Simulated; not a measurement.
# Se4Sr4K4, a composed functional: a self-consistent calculation at fixed positions

Program: an electronic-structure code (development build), plane waves with its own PAW datasets. The cell is a known structure type with other elements put in, at an estimated volume. It was generated, and needn't be a real material.

## Input

Lengths are in Å, energies in eV and positions fractional. Keys for the starting density, mixing and convergence are left out.

```yaml
crystal:
  lattice:
    - [8.359987, 0.0, 0.0]
    - [0.0, 4.994426, 0.0]
    - [0.0, 0.0, 8.969645]
  atoms:
    - { symbol: Se, position: [0.2214, 0.25, 0.3956] }
    - { symbol: Se, position: [0.2786, 0.75, 0.8956] }
    - { symbol: Se, position: [0.7214, 0.25, 0.1044] }
    - { symbol: Se, position: [0.7786, 0.75, 0.6044] }
    - { symbol: Sr, position: [0.353, 0.25, 0.0757] }
    - { symbol: Sr, position: [0.147, 0.75, 0.5757] }
    - { symbol: Sr, position: [0.853, 0.25, 0.4243] }
    - { symbol: Sr, position: [0.647, 0.75, 0.9243] }
    - { symbol: K, position: [0.4867, 0.25, 0.6847] }
    - { symbol: K, position: [0.0133, 0.75, 0.1847] }
    - { symbol: K, position: [0.9867, 0.25, 0.8153] }
    - { symbol: K, position: [0.5133, 0.75, 0.3153] }
kpoints:
  mp_grid: { grid: [2, 4, 2], shift: [0.0, 0.5, 0.5] }
magnetization:
  spin_polarized: false
scf:
  occupations: { method: fermi_dirac }
  lower_state_search: "off"
hamiltonian:
  pseudopotentials: { kind: paw }
  xc:
    exchange: { pbe: { weight: 1.0, kappa: 0.998, mu: 0.1376 } }
    correlation: pbesol
basis:
  ecutwfc: 420
```

## Result

- Free energy: -41834.5626 eV per cell, -3486.2136 eV per atom (its zero depends on the PAW datasets)
- Energy extrapolated to zero smearing: -41834.3446 eV per cell
- Valence electrons: 140
- k-points at the start of the run: 4
- Spin: not polarised

Electrons near each atom are the smooth valence density's integral over a sphere (radii in Å: Se 1.40, Sr 1.40, K 1.40). The spheres may overlap, only waves up to 11 Å⁻¹ are summed, and the values aren't ionic charges.

| Atom | Electrons |
|---|---|
| Se 1 | 15.04 |
| Se 2 | 15.04 |
| Se 3 | 15.04 |
| Se 4 | 15.04 |
| Sr 5 | 8.13 |
| Sr 6 | 8.13 |
| Sr 7 | 8.13 |
| Sr 8 | 8.13 |
| K 9 | 7.87 |
| K 10 | 7.87 |
| K 11 | 7.87 |
| K 12 | 7.87 |

Long-wave Fourier components of the smooth valence density, as its integral over the cell times exp(-iG·r), in electrons:

| h k l | d, Å | Re | Im |
|---|---|---|---|
| 1 0 1 | 6.116 | -13.3 | 0.00 |
| 1 0 -1 | 6.116 | -13.3 | 0.00 |
| 0 0 2 | 4.485 | 11.3 | 0.00 |
| 0 1 1 | 4.364 | -20.4 | 0.00 |
| 0 1 -1 | 4.364 | 20.4 | 0.00 |
| 2 0 0 | 4.180 | -30.5 | 0.00 |
| 1 0 2 | 3.952 | 31.3 | 0.00 |
| 1 0 -2 | 3.952 | -31.3 | 0.00 |
| 1 1 1 | 3.868 | 23.3 | 0.00 |
| 1 1 -1 | 3.868 | 23.3 | 0.00 |
| 1 -1 1 | 3.868 | -23.3 | 0.00 |
| 1 -1 -1 | 3.868 | -23.3 | 0.00 |
| 2 0 1 | 3.789 | -4.10 | 0.00 |
| 2 0 -1 | 3.789 | 4.10 | 0.00 |

This state isn't known to be the ground state.
